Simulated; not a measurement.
# CeSi6, PBE: a self-consistent calculation at fixed positions

Program: an electronic-structure code (development build), plane waves with its own PAW datasets. The cell is a known structure type with other elements put in, then strained and with its atoms displaced. It was generated, and needn't be a real material.

## Input

Lengths are in Å, energies in eV and positions fractional. Keys for the starting density, mixing and convergence are left out.

```yaml
crystal:
  lattice:
    - [5.176268, 0.056862, -0.082703]
    - [0.056862, 5.111488, 0.000736]
    - [-0.082703, 0.000736, 4.899169]
  atoms:
    - { symbol: Ce, position: [0.506999, 0.513147, 0.511246] }
    - { symbol: Si, position: [0.005626, 0.968785, 0.291185] }
    - { symbol: Si, position: [0.994486, 0.046263, 0.709476] }
    - { symbol: Si, position: [0.304235, 0.960956, 0.003181] }
    - { symbol: Si, position: [0.713884, 0.98697, 0.98587] }
    - { symbol: Si, position: [0.001018, 0.319076, 0.972088] }
    - { symbol: Si, position: [0.000629, 0.715168, 0.987645] }
kpoints:
  mp_grid: { grid: [4, 4, 4], shift: [0.5, 0.0, 0.0] }
magnetization:
  spin_polarized: false
scf:
  occupations: { method: cold, width: 0.0625 }
  lower_state_search: "off"
hamiltonian:
  pseudopotentials: { kind: paw }
  xc: pbe
basis:
  ecutwfc: 420
```

## Result

- Free energy: -10377.7611 eV per cell, -1482.5373 eV per atom (its zero depends on the PAW datasets)
- Energy extrapolated to zero smearing: -10377.7595 eV per cell
- Valence electrons: 36
- k-points at the start of the run: 32
- Spin: not polarised

Electrons near each atom are the smooth valence density's integral over a sphere (radii in Å: Ce 1.40, Si 1.40). The spheres may overlap, only waves up to 11 Å⁻¹ are summed, and the values aren't ionic charges.

| Atom | Electrons |
|---|---|
| Ce 1 | 9.20 |
| Si 2 | 4.65 |
| Si 3 | 4.91 |
| Si 4 | 4.48 |
| Si 5 | 4.70 |
| Si 6 | 4.45 |
| Si 7 | 5.02 |

Long-wave Fourier components of the smooth valence density, as its integral over the cell times exp(-iG·r), in electrons:

| h k l | d, Å | Re | Im |
|---|---|---|---|
| 1 0 0 | 5.173 | 0.90 | 0.44 |
| 0 1 0 | 5.111 | 0.43 | 1.53 |
| 0 0 1 | 4.897 | 0.93 | 1.43 |
| 1 1 0 | 3.676 | 7.69 | -0.88 |
| 1 0 -1 | 3.616 | 7.88 | -0.23 |
| 1 -1 0 | 3.596 | 6.91 | 0.57 |
| 0 1 1 | 3.537 | 8.12 | -0.22 |
| 0 1 -1 | 3.534 | 6.23 | 0.76 |
| 1 0 1 | 3.499 | 6.90 | -0.23 |
| 1 1 -1 | 2.973 | -6.46 | 0.48 |
| 1 -1 -1 | 2.932 | -5.23 | -0.36 |
| 1 1 1 | 2.909 | -5.14 | 0.86 |
| 1 -1 1 | 2.867 | -6.53 | 0.07 |
| 2 0 0 | 2.587 | 5.28 | -0.17 |

This state isn't known to be the ground state.
